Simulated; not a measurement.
# Ir2O4, PBEsol: a self-consistent calculation at fixed positions

Program: an electronic-structure code (development build), plane waves with its own PAW datasets. The cell is strained, with displaced atoms. It was generated, and needn't be a real material.

## Input

Lengths are in Å, energies in eV and positions fractional. Keys for the starting density, mixing and convergence are left out.

```yaml
crystal:
  lattice:
    - [4.46688, 0.007278, -0.051542]
    - [0.007278, 4.491265, -0.091277]
    - [-0.036137, -0.063996, 3.188235]
  atoms:
    - { symbol: Ir, position: [0.018321, 0.016091, 0.997134] }
    - { symbol: Ir, position: [0.544728, 0.495481, 0.46343] }
    - { symbol: O, position: [0.313157, 0.341657, 0.045486] }
    - { symbol: O, position: [0.215518, 0.800642, 0.467915] }
    - { symbol: O, position: [0.694239, 0.701345, 0.973026] }
    - { symbol: O, position: [0.822461, 0.200918, 0.532403] }
kpoints:
  mp_grid: { grid: [4, 4, 6], shift: [0.5, 0.0, 0.5] }
magnetization:
  spin_polarized: false
scf:
  occupations: { method: fermi_dirac, width: 0.0976 }
  lower_state_search: "off"
hamiltonian:
  pseudopotentials: { kind: paw }
  xc: pbesol
basis:
  ecutwfc: 420
```

## Result

- Free energy: -25835.0108 eV per cell, -4305.8351 eV per atom (its zero depends on the PAW datasets)
- Energy extrapolated to zero smearing: -25834.9656 eV per cell
- Valence electrons: 58
- k-points at the start of the run: 48
- Spin: not polarised

Electrons near each atom are the smooth valence density's integral over a sphere (radii in Å: Ir 1.40, O 0.95). The spheres may overlap, only waves up to 11 Å⁻¹ are summed, and the values aren't ionic charges.

| Atom | Electrons |
|---|---|
| Ir 1 | 16.44 |
| Ir 2 | 17.04 |
| O 3 | 5.81 |
| O 4 | 5.68 |
| O 5 | 5.76 |
| O 6 | 5.84 |

Long-wave Fourier components of the smooth valence density, as its integral over the cell times exp(-iG·r), in electrons:

| h k l | d, Å | Re | Im |
|---|---|---|---|
| 0 1 0 | 4.489 | -1.22 | -1.04 |
| 1 0 0 | 4.466 | 0.06 | 1.73 |
| 0 0 1 | 3.186 | 0.24 | -2.67 |
| 1 1 0 | 3.170 | 22.7 | -4.90 |
| 1 -1 0 | 3.162 | 21.7 | -1.46 |
| 0 1 -1 | 2.649 | 11.3 | -2.60 |
| 1 0 -1 | 2.622 | 13.6 | -5.16 |
| 1 0 1 | 2.566 | 8.20 | -0.40 |
| 0 1 1 | 2.550 | 10.5 | 2.32 |
| 1 1 -1 | 2.299 | -12.0 | 3.06 |
| 1 -1 1 | 2.258 | 11.3 | 0.46 |
| 0 2 0 | 2.244 | 4.00 | 0.21 |
| 2 0 0 | 2.233 | 2.37 | -3.74 |
| 1 -1 -1 | 2.231 | 13.5 | 3.77 |

This state isn't known to be the ground state.
